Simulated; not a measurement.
# WICa2, a composed functional: a self-consistent calculation at fixed positions

Program: an electronic-structure code (development build), plane waves with its own PAW datasets. The cell is a known structure type with other elements put in, at an estimated volume. It was generated, and needn't be a real material.

## Input

Lengths are in Å, energies in eV and positions fractional. Keys for the starting density, mixing and convergence are left out.

```yaml
crystal:
  lattice:
    - [2.17974, 3.775417, 0.0]
    - [-2.17974, 3.775417, 0.0]
    - [-2.17974, 1.258469, 7.3666]
  atoms:
    - { symbol: W, position: [0.5, 0.0, 0.5] }
    - { symbol: I, position: [0.0, 0.0, 0.0] }
    - { symbol: Ca, position: [0.2313, 0.5374, 0.6939] }
    - { symbol: Ca, position: [0.7687, 0.4626, 0.3061] }
kpoints:
  mp_grid: { grid: [5, 5, 3], shift: [0.0, 0.0, 0.0] }
magnetization:
  spin_polarized: false
scf:
  occupations: { method: tetrahedron }
  lower_state_search: "off"
hamiltonian:
  pseudopotentials: { kind: paw }
  xc: { exchange: { slater: 0.54, b88: 0.46 }, correlation: pbe }
basis:
  ecutwfc: 420
```

## Result

- Free energy: -21186.6599 eV per cell, -5296.6650 eV per atom (its zero depends on the PAW datasets)
- Valence electrons: 51
- k-points at the start of the run: 24
- Spin: not polarised

Electrons near each atom are the smooth valence density's integral over a sphere (radii in Å: W 1.40, I 1.40, Ca 1.40). The spheres may overlap, only waves up to 11 Å⁻¹ are summed, and the values aren't ionic charges.

| Atom | Electrons |
|---|---|
| W 1 | 12.28 |
| I 2 | 15.08 |
| Ca 3 | 8.59 |
| Ca 4 | 8.59 |

Long-wave Fourier components of the smooth valence density, as its integral over the cell times exp(-iG·r), in electrons:

| h k l | d, Å | Re | Im |
|---|---|---|---|
| 0 0 1 | 7.367 | -3.27 | 0.00 |
| 1 0 0 | 3.721 | 4.45 | 0.00 |
| 0 1 1 | 3.721 | 4.45 | 0.00 |
| 1 1 0 | 3.721 | 4.45 | 0.00 |
| 0 0 2 | 3.683 | 10.9 | 0.00 |
| 1 0 -1 | 3.573 | 7.85 | 0.00 |
| 0 1 0 | 3.573 | 7.85 | 0.00 |
| 1 1 1 | 3.573 | 7.85 | 0.00 |
| 1 0 1 | 3.117 | 28.3 | 0.00 |
| 0 1 2 | 3.117 | 28.3 | 0.00 |
| 1 1 -1 | 3.117 | 28.3 | 0.00 |
| 0 1 -1 | 2.871 | 8.81 | 0.00 |
| 1 0 -2 | 2.871 | 8.81 | 0.00 |
| 1 1 2 | 2.871 | 8.81 | 0.00 |

This state isn't known to be the ground state.
